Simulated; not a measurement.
# SnB2O6Mg, r2SCAN: a self-consistent calculation at fixed positions

Program: an electronic-structure code (development build), plane waves with its own PAW datasets. The cell is strained, with displaced atoms. It was generated, and needn't be a real material.

## Input

Lengths are in Å, energies in eV and positions fractional. Keys for the starting density, mixing and convergence are left out.

```yaml
crystal:
  lattice:
    - [2.244267, 4.203131, 0.119386]
    - [-2.269521, 4.217711, 0.121958]
    - [-2.263823, 1.558084, 5.127714]
  atoms:
    - { symbol: Sn, position: [0.509534, 0.010018, 0.49722] }
    - { symbol: B, position: [0.267547, 0.483269, 0.79733] }
    - { symbol: B, position: [0.720971, 0.532837, 0.181752] }
    - { symbol: O, position: [0.517568, 0.234319, 0.749169] }
    - { symbol: O, position: [0.218815, 0.816903, 0.710024] }
    - { symbol: O, position: [0.980171, 0.496716, 0.736969] }
    - { symbol: O, position: [0.469369, 0.785336, 0.270034] }
    - { symbol: O, position: [0.738051, 0.220167, 0.277224] }
    - { symbol: O, position: [0.02404, 0.487079, 0.265178] }
    - { symbol: Mg, position: [0.035213, 0.974071, 0.006946] }
kpoints:
  mp_grid: { grid: [5, 5, 4], shift: [0.5, 0.0, 0.0] }
magnetization:
  spin_polarized: false
scf:
  occupations: { method: gaussian, width: 0.0474 }
  lower_state_search: "off"
hamiltonian:
  pseudopotentials: { kind: paw }
  xc: r2scan
basis:
  ecutwfc: 500
```

## Result

- Free energy: -11694.6126 eV per cell, -1169.4613 eV per atom (its zero depends on the PAW datasets)
- Energy extrapolated to zero smearing: -11694.6126 eV per cell
- Valence electrons: 66
- k-points at the start of the run: 51
- Spin: not polarised

Electrons near each atom are the smooth valence density's integral over a sphere (radii in Å: Sn 1.40, B 1.15, O 0.95, Mg 1.40). The spheres may overlap, only waves up to 11 Å⁻¹ are summed, and the values aren't ionic charges.

| Atom | Electrons |
|---|---|
| Sn 1 | 12.56 |
| B 2 | 6.03 |
| B 3 | 5.28 |
| O 4 | 6.02 |
| O 5 | 5.98 |
| O 6 | 5.92 |
| O 7 | 5.91 |
| O 8 | 6.05 |
| O 9 | 5.90 |
| Mg 10 | 9.19 |

Long-wave Fourier components of the smooth valence density, as the integral over the cell of the density times exp(-iG·r), in electrons:

| h k l | d, Å | Re | Im |
|---|---|---|---|
| 0 0 1 | 5.080 | -5.14 | -0.49 |
| 1 1 0 | 3.995 | -2.12 | 0.53 |
| 0 1 1 | 3.884 | -2.00 | 0.91 |
| 1 0 0 | 3.864 | -1.69 | -1.67 |
| 1 1 1 | 3.775 | 6.24 | -0.95 |
| 0 1 0 | 3.493 | 8.25 | -0.16 |
| 1 0 -1 | 3.481 | 6.50 | -2.67 |
| 0 1 2 | 2.794 | 23.3 | 1.17 |
| 1 0 1 | 2.785 | 21.4 | -0.48 |
| 1 1 -1 | 2.746 | 20.6 | -0.85 |
| 0 0 2 | 2.540 | -11.2 | -0.01 |
| 1 1 2 | 2.538 | -0.56 | -1.22 |
| 0 1 -1 | 2.389 | -1.01 | 0.96 |
| 1 2 1 | 2.388 | 4.07 | -0.12 |

This state isn't known to be the ground state.
